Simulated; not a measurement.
# Ba3In2Br2Os5, LDA: a self-consistent calculation at fixed positions

Program: an electronic-structure code (development build), plane waves with its own PAW datasets. The cell is a known structure type with other elements put in, at an estimated volume. It was generated, and needn't be a real material.

## Input

Lengths are in Å, energies in eV and positions fractional. Keys for the starting density, mixing and convergence are left out.

```yaml
crystal:
  lattice:
    - [0.0, 4.460927, 0.0]
    - [4.460927, 0.0, 0.0]
    - [2.230464, 2.230464, -13.554526]
  atoms:
    - { symbol: Ba, position: [0.5, 0.5, 0.0] }
    - { symbol: Ba, position: [0.3448, 0.3448, 0.3104] }
    - { symbol: Ba, position: [0.6552, 0.6552, 0.6896] }
    - { symbol: In, position: [0.0794, 0.0794, 0.8412] }
    - { symbol: In, position: [0.9206, 0.9206, 0.1588] }
    - { symbol: Br, position: [0.2048, 0.2048, 0.5904] }
    - { symbol: Br, position: [0.7952, 0.7952, 0.4096] }
    - { symbol: Os, position: [0.5896, 0.0896, 0.8208] }
    - { symbol: Os, position: [0.0896, 0.5896, 0.8208] }
    - { symbol: Os, position: [0.4104, 0.9104, 0.1792] }
    - { symbol: Os, position: [0.9104, 0.4104, 0.1792] }
    - { symbol: Os, position: [0.0, 0.0, 0.0] }
kpoints:
  mp_grid: { grid: [4, 4, 2], shift: [0.0, 0.0, 0.0] }
magnetization:
  spin_polarized: false
scf:
  occupations: { method: fermi_dirac }
  lower_state_search: "off"
hamiltonian:
  pseudopotentials: { kind: paw }
  xc: lda
basis:
  ecutwfc: 420
```

## Result

- Free energy: -89210.9928 eV per cell, -7434.2494 eV per atom (its zero depends on the PAW datasets)
- Energy extrapolated to zero smearing: -89210.7397 eV per cell
- Valence electrons: 150
- k-points at the start of the run: 14
- Spin: not polarised

Electrons near each atom are the smooth valence density's integral over a sphere (radii in Å: Ba 1.40, In 1.40, Br 1.40, Os 1.40). The spheres may overlap, only waves up to 11 Å⁻¹ are summed, and the values aren't ionic charges.

| Atom | Electrons |
|---|---|
| Ba 1 | 7.56 |
| Ba 2 | 7.61 |
| Ba 3 | 7.61 |
| In 4 | 13.54 |
| In 5 | 13.54 |
| Br 6 | 6.02 |
| Br 7 | 6.02 |
| Os 8 | 15.28 |
| Os 9 | 15.28 |
| Os 10 | 15.28 |
| Os 11 | 15.28 |
| Os 12 | 15.36 |

Long-wave Fourier components of the smooth valence density, as its integral over the cell times exp(-iG·r), in electrons:

| h k l | d, Å | Re | Im |
|---|---|---|---|
| 0 0 1 | 13.555 | 47.0 | 0.00 |
| 0 0 2 | 6.777 | -29.5 | 0.00 |
| 0 0 3 | 4.518 | -37.3 | 0.00 |
| 0 1 0 | 4.402 | 19.5 | 0.00 |
| 1 0 0 | 4.402 | 19.5 | 0.00 |
| 0 1 1 | 4.402 | 19.5 | 0.00 |
| 1 0 1 | 4.402 | 19.5 | 0.00 |
| 0 1 2 | 4.000 | 11.4 | 0.00 |
| 0 1 -1 | 4.000 | 11.4 | 0.00 |
| 1 0 2 | 4.000 | 11.4 | 0.00 |
| 1 0 -1 | 4.000 | 11.4 | 0.00 |
| 0 1 3 | 3.445 | -1.61 | 0.00 |
| 1 0 3 | 3.445 | -1.61 | 0.00 |
| 0 1 -2 | 3.445 | -1.61 | 0.00 |

This state isn't known to be the ground state.
